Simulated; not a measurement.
# Li24Sb8, a composed functional: a self-consistent calculation at fixed positions

Program: an electronic-structure code (development build), plane waves with its own PAW datasets. The cell is disordered. It was generated, and needn't be a real material.

## Input

Lengths are in Å, energies in eV and positions fractional. Keys for the starting density, mixing and convergence are left out.

```yaml
crystal:
  lattice:
    - [8.409256, -0.983719, 0.65144]
    - [-1.598147, 8.867179, -1.07684]
    - [-0.789147, -1.21113, 8.980075]
  atoms:
    - { symbol: Li, position: [0.963375, 0.707557, 0.744986] }
    - { symbol: Li, position: [0.749303, 0.538789, 0.992691] }
    - { symbol: Li, position: [0.691506, 0.757595, 0.86125] }
    - { symbol: Li, position: [0.446306, 0.43899, 0.522598] }
    - { symbol: Li, position: [0.474656, 0.104182, 0.295396] }
    - { symbol: Li, position: [0.145527, 0.396587, 0.384628] }
    - { symbol: Li, position: [0.593836, 0.928708, 0.695918] }
    - { symbol: Li, position: [0.095633, 0.069041, 0.345206] }
    - { symbol: Li, position: [0.41385, 0.699382, 0.46855] }
    - { symbol: Li, position: [0.069799, 0.87474, 0.035707] }
    - { symbol: Li, position: [0.91485, 0.40147, 0.145916] }
    - { symbol: Li, position: [0.634327, 0.886026, 0.301603] }
    - { symbol: Li, position: [0.246244, 0.842572, 0.330394] }
    - { symbol: Li, position: [0.681422, 0.398109, 0.692504] }
    - { symbol: Li, position: [0.823427, 0.165946, 0.618532] }
    - { symbol: Li, position: [0.57139, 0.969079, 0.037585] }
    - { symbol: Sb, position: [0.248194, 0.879057, 0.648641] }
    - { symbol: Sb, position: [0.434365, 0.485763, 0.85713] }
    - { symbol: Sb, position: [0.787477, 0.565061, 0.463393] }
    - { symbol: Sb, position: [0.459516, 0.571583, 0.176662] }
    - { symbol: Sb, position: [0.930972, 0.901152, 0.549702] }
    - { symbol: Sb, position: [0.109115, 0.408316, 0.72891] }
    - { symbol: Sb, position: [0.271309, 0.219739, 0.136258] }
    - { symbol: Sb, position: [0.296775, 0.739972, 0.876001] }
    - { symbol: Li, position: [0.169541, 0.595466, 0.089376] }
    - { symbol: Li, position: [0.80239, 0.254553, 0.362539] }
    - { symbol: Li, position: [0.6093, 0.360171, 0.199453] }
    - { symbol: Li, position: [0.392301, 0.17016, 0.853846] }
    - { symbol: Li, position: [0.717079, 0.208457, 0.903399] }
    - { symbol: Li, position: [0.347312, 0.148637, 0.558762] }
    - { symbol: Li, position: [0.925285, 0.106286, 0.112328] }
    - { symbol: Li, position: [0.055403, 0.098923, 0.836213] }
kpoints:
  mp_grid: { grid: [3, 2, 2], shift: [0.0, 0.5, 0.5] }
magnetization:
  spin_polarized: false
scf:
  occupations: { method: fermi_dirac, width: 0.1456 }
  lower_state_search: "off"
hamiltonian:
  pseudopotentials: { kind: paw }
  xc: { exchange: r2scan, correlation: pbesol }
basis:
  ecutwfc: 500
```

## Result

- Free energy: -57002.3977 eV per cell, -1781.3249 eV per atom (its zero depends on the PAW datasets)
- Energy extrapolated to zero smearing: -57002.0361 eV per cell
- Valence electrons: 192
- k-points at the start of the run: 6
- Spin: not polarised

Electrons near each atom are the smooth valence density's integral over a sphere (radii in Å: Li 1.40, Sb 1.40). The spheres may overlap, only waves up to 11 Å⁻¹ are summed, and the values aren't ionic charges.

| Atom | Electrons |
|---|---|
| Li 1 | 2.70 |
| Li 2 | 2.58 |
| Li 3 | 2.56 |
| Li 4 | 2.56 |
| Li 5 | 2.63 |
| Li 6 | 2.50 |
| Li 7 | 2.55 |
| Li 8 | 2.65 |
| Li 9 | 2.65 |
| Li 10 | 2.56 |
| Li 11 | 2.57 |
| Li 12 | 2.52 |
| Li 13 | 2.53 |
| Li 14 | 2.65 |
| Li 15 | 2.64 |
| Li 16 | 2.58 |
| Sb 17 | 13.28 |
| Sb 18 | 13.24 |
| Sb 19 | 13.12 |
| Sb 20 | 13.20 |
| Sb 21 | 13.14 |
| Sb 22 | 13.10 |
| Sb 23 | 13.16 |
| Sb 24 | 13.21 |
| Li 25 | 2.68 |
| Li 26 | 2.62 |
| Li 27 | 2.79 |
| Li 28 | 2.71 |
| Li 29 | 2.59 |
| Li 30 | 2.60 |
| Li 31 | 2.62 |
| Li 32 | 2.53 |

Long-wave Fourier components of the smooth valence density, as its integral over the cell times exp(-iG·r), in electrons:

| h k l | d, Å | Re | Im |
|---|---|---|---|
| 0 0 1 | 8.827 | -1.18 | 19.6 |
| 0 1 0 | 8.409 | -20.1 | 11.9 |
| 1 0 0 | 8.090 | -7.99 | -31.4 |
| 0 1 -1 | 6.989 | 2.05 | -12.1 |
| 1 -1 0 | 6.986 | 19.2 | -1.21 |
| 1 0 -1 | 6.178 | -39.8 | -34.8 |
| 1 -1 1 | 5.899 | -2.93 | 2.95 |
| 1 0 1 | 5.771 | -11.1 | -11.3 |
| 0 1 1 | 5.465 | -28.0 | -9.25 |
| 1 -1 -1 | 5.136 | 5.56 | 36.7 |
| 1 1 0 | 5.106 | 20.6 | -8.68 |
| 1 1 -1 | 4.836 | 15.9 | -4.08 |
| 0 0 2 | 4.413 | -7.28 | -10.3 |
| 0 1 -2 | 4.365 | 19.5 | 29.8 |

This state isn't known to be the ground state.
